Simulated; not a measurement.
# ErGa2Co3, PBE: a self-consistent calculation at fixed positions

Program: an electronic-structure code (development build), plane waves with its own PAW datasets. The cell is a known structure type with other elements put in, at an estimated volume. It was generated, and needn't be a real material.

## Input

Lengths are in Å, energies in eV and positions fractional. Keys for the starting density, mixing and convergence are left out.

```yaml
crystal:
  lattice:
    - [2.727736, 4.724574, 0.0]
    - [-2.727736, 4.724574, 0.0]
    - [0.0, 0.0, 3.295515]
  atoms:
    - { symbol: Er, position: [0.0, 0.0, 0.0] }
    - { symbol: Ga, position: [0.3333, 0.3334, 0.0] }
    - { symbol: Ga, position: [0.6666, 0.6667, 0.0] }
    - { symbol: Co, position: [0.5, 0.5, 0.5] }
    - { symbol: Co, position: [0.5, 0.0, 0.5] }
    - { symbol: Co, position: [0.0, 0.5, 0.5] }
kpoints:
  mp_grid: { grid: [4, 4, 6], shift: [0.0, 0.0, 0.5] }
magnetization:
  spin_polarized: false
scf:
  occupations: { method: fermi_dirac, width: 0.0136 }
  lower_state_search: "off"
hamiltonian:
  pseudopotentials: { kind: paw }
  xc: pbe
basis:
  ecutwfc: 420
```

## Result

- Free energy: -35030.9095 eV per cell, -5838.4849 eV per atom (its zero depends on the PAW datasets)
- Energy extrapolated to zero smearing: -35030.8926 eV per cell
- Valence electrons: 99
- k-points at the start of the run: 21
- Spin: not polarised

Electrons near each atom are the smooth valence density's integral over a sphere (radii in Å: Er 1.40, Ga 1.40, Co 1.39). The spheres may overlap, only waves up to 11 Å⁻¹ are summed, and the values aren't ionic charges.

| Atom | Electrons |
|---|---|
| Er 1 | 20.03 |
| Ga 2 | 12.83 |
| Ga 3 | 12.83 |
| Co 4 | 17.02 |
| Co 5 | 17.02 |
| Co 6 | 17.02 |

Long-wave Fourier components of the smooth valence density, as its integral over the cell times exp(-iG·r), in electrons:

| h k l | d, Å | Re | Im |
|---|---|---|---|
| 0 1 0 | 4.725 | -7.84 | 0.00 |
| 1 0 0 | 4.725 | -7.84 | 0.00 |
| 1 1 0 | 4.725 | -7.84 | 0.00 |
| 0 0 1 | 3.296 | -5.18 | 0.00 |
| 1 -1 0 | 2.728 | 18.8 | 0.01 |
| 1 2 0 | 2.728 | 18.8 | -0.01 |
| 2 1 0 | 2.728 | 18.8 | 0.01 |
| 0 1 1 | 2.703 | 16.9 | 0.00 |
| 0 1 -1 | 2.703 | 16.9 | 0.00 |
| 1 0 1 | 2.703 | 16.9 | 0.00 |
| 1 0 -1 | 2.703 | 16.9 | 0.00 |
| 1 1 1 | 2.703 | 16.9 | 0.00 |
| 1 1 -1 | 2.703 | 16.9 | 0.00 |
| 0 2 0 | 2.362 | 36.9 | 0.00 |

This state isn't known to be the ground state.
